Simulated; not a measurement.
# GdS2Rb, RPBE: a self-consistent calculation at fixed positions

Program: an electronic-structure code (development build), plane waves with its own PAW datasets. The cell is disordered. It was generated, and needn't be a real material.

## Input

Lengths are in Å, energies in eV and positions fractional. Keys for the starting density, mixing and convergence are left out.

```yaml
crystal:
  lattice:
    - [5.51818, 0.416708, 0.652443]
    - [-0.101123, 4.256271, -0.484614]
    - [0.549844, -0.004912, 5.053757]
  atoms:
    - { symbol: Gd, position: [0.844274, 0.876793, 0.130584] }
    - { symbol: S, position: [0.23155, 0.292041, 0.222524] }
    - { symbol: S, position: [0.103928, 0.875318, 0.565889] }
    - { symbol: Rb, position: [0.520206, 0.460826, 0.67426] }
kpoints:
  mp_grid: { grid: [4, 4, 4], shift: [0.0, 0.5, 0.0] }
magnetization:
  spin_polarized: false
scf:
  occupations: { method: gaussian, width: 0.0117 }
  lower_state_search: "off"
hamiltonian:
  pseudopotentials: { kind: paw }
  xc: rpbe
basis:
  ecutwfc: 420
```

## Result

- Free energy: -14423.0779 eV per cell, -3605.7695 eV per atom (its zero depends on the PAW datasets)
- Energy extrapolated to zero smearing: -14423.0775 eV per cell
- Valence electrons: 39
- k-points at the start of the run: 32
- Spin: not polarised

Electrons near each atom are the smooth valence density's integral over a sphere (radii in Å: Gd 1.40, S 1.32, Rb 1.40). The spheres may overlap, only waves up to 11 Å⁻¹ are summed, and the values aren't ionic charges.

| Atom | Electrons |
|---|---|
| Gd 1 | 15.80 |
| S 2 | 5.18 |
| S 3 | 5.22 |
| Rb 4 | 7.52 |

Long-wave Fourier components of the smooth valence density, as its integral over the cell times exp(-iG·r), in electrons:

| h k l | d, Å | Re | Im |
|---|---|---|---|
| 1 0 0 | 5.420 | 6.00 | 5.20 |
| 0 0 1 | 4.915 | 3.38 | -7.19 |
| 0 1 0 | 4.247 | 5.68 | 6.77 |
| 1 0 1 | 4.145 | 9.06 | -1.00 |
| 1 1 0 | 3.455 | 2.80 | 13.2 |
| 0 1 -1 | 3.438 | 2.66 | 12.0 |
| 1 0 -1 | 3.285 | 0.14 | 15.2 |
| 1 -1 0 | 3.241 | 18.6 | -1.28 |
| 1 -1 1 | 3.055 | 10.6 | -1.65 |
| 0 1 1 | 3.028 | 8.38 | -4.45 |
| 1 1 1 | 2.885 | 1.49 | 14.6 |
| 1 1 -1 | 2.772 | -12.4 | -1.54 |
| 2 0 0 | 2.710 | -1.61 | 5.71 |
| 2 0 1 | 2.643 | 2.75 | 15.7 |

This state isn't known to be the ground state.
